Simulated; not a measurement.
# Ca2Cd4, BLYP: a self-consistent calculation at fixed positions

Program: an electronic-structure code (development build), plane waves with its own PAW datasets. The cell is a known structure type with other elements put in, then strained and with its atoms displaced. It was generated, and needn't be a real material.

## Input

Lengths are in Å, energies in eV and positions fractional. Keys for the starting density, mixing and convergence are left out.

```yaml
crystal:
  lattice:
    - [-2.520756, 3.959758, 4.223191]
    - [5.03512, 0.018617, -0.021457]
    - [2.5503, 3.975507, -4.220474]
  atoms:
    - { symbol: Ca, position: [0.291809, 0.083981, 0.246224] }
    - { symbol: Ca, position: [0.688279, 0.000491, 0.797218] }
    - { symbol: Cd, position: [0.901803, 0.332905, 0.213839] }
    - { symbol: Cd, position: [0.266788, 0.29594, 0.669295] }
    - { symbol: Cd, position: [0.102771, 0.639744, 0.780992] }
    - { symbol: Cd, position: [0.70705, 0.611507, 0.370926] }
kpoints:
  mp_grid: { grid: [3, 4, 3], shift: [0.5, 0.5, 0.0] }
magnetization:
  spin_polarized: false
scf:
  occupations: { method: fermi_dirac }
  lower_state_search: "off"
hamiltonian:
  pseudopotentials: { kind: paw }
  xc: blyp
basis:
  ecutwfc: 420
```

## Result

- Free energy: -36727.4171 eV per cell, -6121.2362 eV per atom (its zero depends on the PAW datasets)
- Energy extrapolated to zero smearing: -36727.3536 eV per cell
- Valence electrons: 100
- k-points at the start of the run: 18
- Spin: not polarised

Electrons near each atom are the smooth valence density's integral over a sphere (radii in Å: Ca 1.40, Cd 1.40). The spheres may overlap, only waves up to 11 Å⁻¹ are summed, and the values aren't ionic charges.

| Atom | Electrons |
|---|---|
| Ca 1 | 8.39 |
| Ca 2 | 8.37 |
| Cd 3 | 18.80 |
| Cd 4 | 18.81 |
| Cd 5 | 18.85 |
| Cd 6 | 18.81 |

Long-wave Fourier components of the smooth valence density, as its integral over the cell times exp(-iG·r), in electrons:

| h k l | d, Å | Re | Im |
|---|---|---|---|
| 1 0 0 | 5.777 | 16.9 | -1.30 |
| 0 0 1 | 5.773 | -10.9 | 2.43 |
| 1 -1 -1 | 4.338 | -12.1 | 8.94 |
| 0 1 0 | 4.305 | -22.3 | -10.4 |
| 0 1 1 | 4.266 | 0.84 | 2.83 |
| 1 -1 0 | 4.237 | -1.99 | -3.43 |
| 1 0 -1 | 4.211 | -22.5 | -1.68 |
| 1 0 1 | 3.967 | 38.6 | -0.22 |
| 1 -1 -2 | 3.007 | 5.64 | -1.03 |
| 2 -1 -1 | 2.998 | -27.1 | -3.23 |
| 1 1 0 | 2.987 | -23.3 | -5.77 |
| 0 1 -1 | 2.976 | 14.2 | -3.10 |
| 0 1 2 | 2.937 | -21.3 | 5.53 |
| 1 1 1 | 2.927 | -38.4 | 0.14 |

This state isn't known to be the ground state.
